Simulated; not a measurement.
# YSb, r2SCAN: a self-consistent calculation at fixed positions

Program: an electronic-structure code (development build), plane waves with its own PAW datasets. The cell is a known structure type with other elements put in, at an estimated volume. It was generated, and needn't be a real material.

## Input

Lengths are in Å, energies in eV and positions fractional. Keys for the starting density, mixing and convergence are left out.

```yaml
crystal:
  lattice:
    - [0.0, 3.107238, 3.107238]
    - [3.107238, 0.0, 3.107238]
    - [3.107238, 3.107238, 0.0]
  atoms:
    - { symbol: "Y", position: [0.0, 0.0, 0.0] }
    - { symbol: Sb, position: [0.5, 0.5, 0.5] }
kpoints:
  mp_grid: { grid: [5, 5, 5], shift: [0.0, 0.0, 0.0] }
magnetization:
  spin_polarized: false
scf:
  occupations: { method: gaussian, width: 0.0599 }
  lower_state_search: "off"
hamiltonian:
  pseudopotentials: { kind: paw }
  xc: r2scan
basis:
  ecutwfc: 500
```

## Result

- Free energy: -10361.6602 eV per cell, -5180.8301 eV per atom (its zero depends on the PAW datasets)
- Energy extrapolated to zero smearing: -10361.6594 eV per cell
- Valence electrons: 26
- k-points at the start of the run: 10
- Spin: not polarised

Electrons near each atom are the smooth valence density's integral over a sphere (radii in Å: Y 1.40, Sb 1.40). The spheres may overlap, only waves up to 11 Å⁻¹ are summed, and the values aren't ionic charges.

| Atom | Electrons |
|---|---|
| Y 1 | 8.77 |
| Sb 2 | 13.34 |

Long-wave Fourier components of the smooth valence density, as its integral over the cell times exp(-iG·r), in electrons:

| h k l | d, Å | Re | Im |
|---|---|---|---|
| 0 0 1 | 3.588 | -4.05 | 0.00 |
| 0 1 0 | 3.588 | -4.05 | 0.00 |
| 1 0 0 | 3.588 | -4.05 | 0.00 |
| 1 1 1 | 3.588 | -4.05 | 0.00 |
| 0 1 1 | 3.107 | 14.6 | 0.00 |
| 1 0 1 | 3.107 | 14.6 | 0.00 |
| 1 1 0 | 3.107 | 14.6 | 0.00 |
| 0 1 -1 | 2.197 | 9.86 | 0.00 |
| 1 0 -1 | 2.197 | 9.86 | 0.00 |
| 1 1 2 | 2.197 | 9.86 | 0.00 |
| 1 2 1 | 2.197 | 9.86 | 0.00 |
| 1 -1 0 | 2.197 | 9.86 | 0.00 |
| 2 1 1 | 2.197 | 9.86 | 0.00 |
| 0 1 2 | 1.874 | -2.80 | 0.00 |

This state isn't known to be the ground state.
